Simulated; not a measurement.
# TlSe2Ni2, r2SCAN: a self-consistent calculation at fixed positions

Program: an electronic-structure code (development build), plane waves with its own PAW datasets. The cell is a known structure type with other elements put in, at an estimated volume. It was generated, and needn't be a real material.

## Input

Lengths are in Å, energies in eV and positions fractional. Keys for the starting density, mixing and convergence are left out.

```yaml
crystal:
  lattice:
    - [0.0, 3.83258409, 0.0]
    - [3.83258409, 0.0, 0.0]
    - [1.91629205, 1.91629205, -6.72212589]
  atoms:
    - { symbol: Tl, position: [0.0, 0.0, 0.0] }
    - { symbol: Se, position: [0.3537, 0.3537, 0.2926] }
    - { symbol: Se, position: [0.6463, 0.6463, 0.7074] }
    - { symbol: Ni, position: [0.75, 0.25, 0.5] }
    - { symbol: Ni, position: [0.25, 0.75, 0.5] }
kpoints:
  mp_grid: { grid: [5, 5, 3], shift: [0.0, 0.0, 0.5] }
magnetization:
  spin_polarized: false
scf:
  occupations: { method: fermi_dirac }
  lower_state_search: "off"
hamiltonian:
  pseudopotentials: { kind: paw }
  xc: r2scan
basis:
  ecutwfc: 500
```

## Result

- Free energy: -34106.9728 eV per cell, -6821.3946 eV per atom (its zero depends on the PAW datasets)
- Energy extrapolated to zero smearing: -34106.8920 eV per cell
- Valence electrons: 81
- k-points at the start of the run: 24
- Spin: not polarised

Electrons near each atom are the smooth valence density's integral over a sphere (radii in Å: Tl 1.40, Se 1.40, Ni 1.38). The spheres may overlap, only waves up to 11 Å⁻¹ are summed, and the values aren't ionic charges.

| Atom | Electrons |
|---|---|
| Tl 1 | 11.17 |
| Se 2 | 15.20 |
| Se 3 | 15.20 |
| Ni 4 | 17.81 |
| Ni 5 | 17.81 |

Long-wave Fourier components of the smooth valence density, as the integral over the cell of the density times exp(-iG·r), in electrons:

| h k l | d, Å | Re | Im |
|---|---|---|---|
| 0 0 1 | 6.722 | -30.3 | 0.00 |
| 0 1 0 | 3.686 | -6.49 | 0.00 |
| 0 1 1 | 3.686 | -6.49 | 0.00 |
| 1 0 0 | 3.686 | -6.49 | 0.00 |
| 1 0 1 | 3.686 | -6.49 | 0.00 |
| 0 0 2 | 3.361 | 16.3 | 0.00 |
| 0 1 2 | 2.913 | 26.4 | 0.00 |
| 0 1 -1 | 2.913 | 26.4 | 0.00 |
| 1 0 2 | 2.913 | 26.4 | 0.00 |
| 1 0 -1 | 2.913 | 26.4 | 0.00 |
| 1 1 1 | 2.710 | 0.59 | 0.00 |
| 1 -1 0 | 2.710 | 0.59 | 0.00 |
| 1 1 0 | 2.514 | 25.3 | 0.00 |
| 1 1 2 | 2.514 | 25.3 | 0.00 |

This state isn't known to be the ground state. Spin polarisation was switched off, and a magnetic state may lie much lower.
